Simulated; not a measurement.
# CaY2Ge2, HSE06 with spin-orbit coupling: a self-consistent calculation at fixed positions

Program: an electronic-structure code (development build), plane waves with its own PAW datasets. The cell is a known structure type with other elements put in, at an estimated volume. It was generated, and needn't be a real material.

## Input

Lengths are in Å, energies in eV and positions fractional. Keys for the starting density, mixing and convergence are left out.

```yaml
crystal:
  lattice:
    - [4.507571, 0.0, 0.0]
    - [-2.253786, 3.903676, 0.0]
    - [0.0, 0.0, 7.74671]
  atoms:
    - { symbol: Ca, position: [0.0, 0.0, 0.0] }
    - { symbol: "Y", position: [0.3333, 0.6667, 0.6293] }
    - { symbol: "Y", position: [0.6667, 0.3333, 0.3707] }
    - { symbol: Ge, position: [0.3333, 0.6667, 0.26217] }
    - { symbol: Ge, position: [0.6667, 0.3333, 0.73783] }
kpoints:
  mp_grid: { grid: [3, 3, 1], shift: [0, 0, 0] }
magnetization:
  noncollinear: true
  spin_orbit: true
scf:
  occupations: { method: fermi_dirac, width: 0.0544 }
hamiltonian:
  pseudopotentials: { kind: paw_fr }
  xc: hse06
basis:
  ecutwfc: 420
```

## Result

The hybrid ran on the mesh above. Its free energy and density were then corrected to a 5×5×3 mesh, by adding the change that a PBE run showed between the two meshes.

- Free energy: -18110.8800 eV per cell, -3622.1760 eV per atom (its zero depends on the PAW datasets)
- Valence electrons: 60
- k-points at the start of the run: 4
- Spin: spinor wavefunctions, with every site's spin moment under 0.01 μB

Electrons near each atom are the smooth valence density's integral over a sphere (radii in Å: Ca 1.40, Y 1.40, Ge 1.40). The spheres may overlap, only waves up to 11 Å⁻¹ are summed, and the values aren't ionic charges.

| Atom | Electrons |
|---|---|
| Ca 1 | 8.31 |
| Y 2 | 8.97 |
| Y 3 | 8.97 |
| Ge 4 | 13.23 |
| Ge 5 | 13.23 |

Long-wave Fourier components of the smooth valence density, as its integral over the cell times exp(-iG·r), in electrons:

| h k l | d, Å | Re | Im |
|---|---|---|---|
| 0 0 1 | 7.747 | -6.30 | 0.00 |
| 0 1 0 | 3.904 | -11.2 | 0.00 |
| 1 0 0 | 3.904 | -11.2 | 0.00 |
| 1 -1 0 | 3.904 | -11.2 | 0.00 |
| 0 0 2 | 3.873 | -16.2 | 0.00 |
| 0 1 1 | 3.486 | 22.0 | 0.00 |
| 0 1 -1 | 3.486 | 0.53 | 0.00 |
| 1 0 1 | 3.486 | 0.53 | 0.00 |
| 1 0 -1 | 3.486 | 22.0 | 0.00 |
| 1 -1 1 | 3.486 | 22.0 | 0.00 |
| 1 -1 -1 | 3.486 | 0.54 | 0.00 |
| 0 1 2 | 2.749 | 20.1 | 0.00 |
| 0 1 -2 | 2.749 | 8.73 | 0.00 |
| 1 0 2 | 2.749 | 8.73 | 0.00 |

This state isn't known to be the ground state.
